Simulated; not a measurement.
# Er3Ge2TmAl3, r2SCAN: a self-consistent calculation at fixed positions

Program: an electronic-structure code (development build), plane waves with its own PAW datasets. The cell is a known structure type with other elements put in, at an estimated volume. It was generated, and needn't be a real material.

## Input

Lengths are in Å, energies in eV and positions fractional. Keys for the starting density, mixing and convergence are left out.

```yaml
crystal:
  lattice:
    - [7.126963, 0.0, 0.0]
    - [-3.563482, 6.172132, 0.0]
    - [0.0, 0.0, 4.324553]
  atoms:
    - { symbol: Er, position: [0.0, 0.40859, 0.5] }
    - { symbol: Er, position: [0.40859, 0.0, 0.5] }
    - { symbol: Er, position: [0.59141, 0.59141, 0.5] }
    - { symbol: Ge, position: [0.6667, 0.3333, 0.0] }
    - { symbol: Ge, position: [0.3333, 0.6667, 0.0] }
    - { symbol: Tm, position: [0.0, 0.0, 0.5] }
    - { symbol: Al, position: [0.7666, 0.0, 0.0] }
    - { symbol: Al, position: [0.2334, 0.2334, 0.0] }
    - { symbol: Al, position: [0.0, 0.7666, 0.0] }
kpoints:
  mp_grid: { grid: [3, 3, 4], shift: [0.0, 0.0, 0.0] }
magnetization:
  spin_polarized: false
scf:
  occupations: { method: fermi_dirac }
  lower_state_search: standard
hamiltonian:
  pseudopotentials: { kind: paw }
  xc: r2scan
basis:
  ecutwfc: 500
```

## Result

- Free energy: -59442.7227 eV per cell, -6604.7470 eV per atom (its zero depends on the PAW datasets)
- Energy extrapolated to zero smearing: -59442.0586 eV per cell
- Valence electrons: 126
- k-points at the start of the run: 19 (the crystal's symmetry wasn't imposed)
- Spin: not polarised

Electrons near each atom are the smooth valence density's integral over a sphere (radii in Å: Er 1.40, Ge 1.40, Tm 1.40, Al 1.40). The spheres may overlap, only waves up to 11 Å⁻¹ are summed, and the values aren't ionic charges.

| Atom | Electrons |
|---|---|
| Er 1 | 20.01 |
| Er 2 | 20.01 |
| Er 3 | 20.01 |
| Ge 4 | 13.05 |
| Ge 5 | 13.05 |
| Tm 6 | 21.40 |
| Al 7 | 2.10 |
| Al 8 | 2.10 |
| Al 9 | 2.10 |

Long-wave Fourier components of the smooth valence density, as its integral over the cell times exp(-iG·r), in electrons:

| h k l | d, Å | Re | Im |
|---|---|---|---|
| 0 1 0 | 6.172 | -2.70 | 0.00 |
| 1 -1 0 | 6.172 | -2.72 | 0.00 |
| 1 0 0 | 6.172 | -2.70 | 0.00 |
| 0 0 1 | 4.325 | -44.2 | 0.00 |
| 1 -2 0 | 3.563 | 17.6 | -30.3 |
| 1 1 0 | 3.563 | 17.6 | -30.3 |
| 2 -1 0 | 3.563 | 17.6 | 30.3 |
| 0 1 1 | 3.542 | -15.8 | 0.00 |
| 0 1 -1 | 3.542 | -15.8 | 0.00 |
| 1 -1 1 | 3.542 | -15.8 | 0.01 |
| 1 -1 -1 | 3.542 | -15.8 | -0.01 |
| 1 0 1 | 3.542 | -15.8 | 0.00 |
| 1 0 -1 | 3.542 | -15.8 | 0.00 |
| 0 2 0 | 3.086 | 32.4 | 0.00 |

This state isn't known to be the ground state.
